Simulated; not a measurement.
# I2La2O2, BLYP: a self-consistent calculation at fixed positions

Program: an electronic-structure code (development build), plane waves with its own PAW datasets. The cell is a crystal's, with a point defect. It was generated, and needn't be a real material.

## Input

Lengths are in Å, energies in eV and positions fractional. Keys for the starting density, mixing and convergence are left out.

```yaml
crystal:
  lattice:
    - [4.001615, 0.013949, 0.023441]
    - [0.013949, 4.097556, 0.033344]
    - [0.051622, 0.073431, 9.20588]
  atoms:
    - { symbol: I, position: [0.961075, 0.477369, 0.113571] }
    - { symbol: La, position: [0.513488, 0.013671, 0.85494] }
    - { symbol: O, position: [0.041825, 0.952852, 0.995304] }
    - { symbol: O, position: [0.460205, 0.447713, 0.988633] }
    - { symbol: La, position: [0.959235, 0.494311, 0.643659] }
    - { symbol: I, position: [0.425247, 0.986198, 0.335885] }
kpoints:
  mp_grid: { grid: [5, 5, 2], shift: [0.0, 0.0, 0.0] }
magnetization:
  spin_polarized: false
scf:
  occupations: { method: fermi_dirac, width: 0.0455 }
  lower_state_search: "off"
hamiltonian:
  pseudopotentials: { kind: paw }
  xc: blyp
basis:
  ecutwfc: 420
```

## Result

- Free energy: -28735.5838 eV per cell, -4789.2640 eV per atom (its zero depends on the PAW datasets)
- Energy extrapolated to zero smearing: -28735.5620 eV per cell
- Valence electrons: 68
- k-points at the start of the run: 26
- Spin: not polarised

Electrons near each atom are the smooth valence density's integral over a sphere (radii in Å: I 1.40, La 1.40, O 0.95). The spheres may overlap, only waves up to 11 Å⁻¹ are summed, and the values aren't ionic charges.

| Atom | Electrons |
|---|---|
| I 1 | 14.98 |
| La 2 | 8.47 |
| O 3 | 5.63 |
| O 4 | 5.65 |
| La 5 | 8.27 |
| I 6 | 15.06 |

Long-wave Fourier components of the smooth valence density, as the integral over the cell of the density times exp(-iG·r), in electrons:

| h k l | d, Å | Re | Im |
|---|---|---|---|
| 0 0 1 | 9.204 | 15.4 | -8.30 |
| 0 0 2 | 4.602 | 2.78 | -0.21 |
| 0 1 0 | 4.097 | 0.49 | -1.59 |
| 1 0 0 | 4.001 | 0.42 | -3.30 |
| 0 1 1 | 3.766 | -7.73 | -4.76 |
| 0 1 -1 | 3.721 | -8.57 | 0.48 |
| 1 0 1 | 3.685 | 3.47 | 2.97 |
| 1 0 -1 | 3.654 | 11.5 | 0.69 |
| 0 1 2 | 3.085 | -8.14 | 26.3 |
| 0 0 3 | 3.068 | 14.0 | -4.25 |
| 1 0 2 | 3.037 | 13.2 | -26.1 |
| 0 1 -2 | 3.036 | -4.23 | -27.3 |
| 1 0 -2 | 3.003 | -1.64 | 25.6 |
| 1 1 0 | 2.872 | -16.2 | -6.63 |

This state isn't known to be the ground state.
